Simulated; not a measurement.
# La4Ni2O6, PBE: a self-consistent calculation at fixed positions

Program: an electronic-structure code (development build), plane waves with its own PAW datasets. The cell is a known structure type with other elements put in, at an estimated volume. It was generated, and needn't be a real material.

## Input

Lengths are in Å, energies in eV and positions fractional. Keys for the starting density, mixing and convergence are left out.

```yaml
crystal:
  lattice:
    - [0.0, 0.0, 6.83339054]
    - [0.0, -3.96185607, 0.0]
    - [6.41560762, 1.98092804, -1.70834764]
  atoms:
    - { symbol: La, position: [0.325, 0.15, 0.3] }
    - { symbol: La, position: [0.825, 0.15, 0.3] }
    - { symbol: La, position: [0.175, 0.85, 0.7] }
    - { symbol: La, position: [0.675, 0.85, 0.7] }
    - { symbol: Ni, position: [0.0, 0.5, 0.0], spin: 2.0 }
    - { symbol: Ni, position: [0.5, 0.5, 0.0], spin: -2.0 }
    - { symbol: O, position: [0.42, 0.34, 0.68] }
    - { symbol: O, position: [0.92, 0.34, 0.68] }
    - { symbol: O, position: [0.08, 0.66, 0.32] }
    - { symbol: O, position: [0.58, 0.66, 0.32] }
    - { symbol: O, position: [0.0, 0.0, 0.0] }
    - { symbol: O, position: [0.5, 0.0, 0.0] }
kpoints:
  mp_grid: { grid: [3, 5, 3], shift: [0.5, 0.5, 0.5] }
magnetization:
  spin_polarized: true
scf:
  occupations: { method: fermi_dirac }
hamiltonian:
  pseudopotentials: { kind: paw }
  xc: pbe
total_charge: -1
basis:
  ecutwfc: 420
```

## Result

- Free energy: -40083.0446 eV per cell, -3340.2537 eV per atom (its zero depends on the PAW datasets)
- Energy extrapolated to zero smearing: -40082.9559 eV per cell
- Valence electrons: 117
- k-points at the start of the run: 23
- Spin: collinear
- Total spin moment of the cell: about 0.0 μB

Electrons near each atom are the smooth valence density's integral over a sphere (radii in Å: La 1.40, Ni 1.38, O 0.95). The spheres may overlap, only waves up to 11 Å⁻¹ are summed, and the values aren't ionic charges. The spin moments are the program's own, from other spheres that don't overlap.

| Atom | Electrons | Spin moment, μB |
|---|---|---|
| La 1 | 8.39 | -0.01 |
| La 2 | 8.39 | 0.01 |
| La 3 | 8.39 | 0.01 |
| La 4 | 8.39 | -0.01 |
| Ni 5 | 17.94 | 0.66 |
| Ni 6 | 17.94 | -0.66 |
| O 7 | 5.67 | -0.04 |
| O 8 | 5.67 | 0.04 |
| O 9 | 5.67 | 0.04 |
| O 10 | 5.67 | -0.04 |
| O 11 | 5.72 | 0.04 |
| O 12 | 5.72 | -0.04 |

Long-wave Fourier components of the smooth valence density, as its integral over the cell times exp(-iG·r), in electrons:

| h k l | d, Å | Re | Im |
|---|---|---|---|
| 0 0 1 | 6.416 | 24.8 | 0.00 |
| 0 1 0 | 3.785 | -17.4 | 0.00 |
| 0 1 -1 | 3.785 | -17.4 | 0.00 |
| 2 0 -1 | 3.302 | 36.8 | 0.00 |
| 2 0 0 | 3.302 | 36.8 | 0.00 |
| 0 0 2 | 3.208 | 11.0 | 0.00 |
| 0 1 1 | 2.906 | -15.3 | 0.00 |
| 0 1 -2 | 2.906 | -15.3 | 0.00 |
| 2 0 -2 | 2.670 | 29.7 | 0.00 |
| 2 0 1 | 2.670 | 29.7 | 0.00 |
| 2 1 -1 | 2.587 | -45.2 | 0.00 |
| 2 -1 0 | 2.587 | -45.2 | 0.00 |
| 2 1 -2 | 2.400 | -6.82 | 0.00 |
| 2 -1 -1 | 2.400 | -6.82 | 0.00 |

This state isn't known to be the ground state.
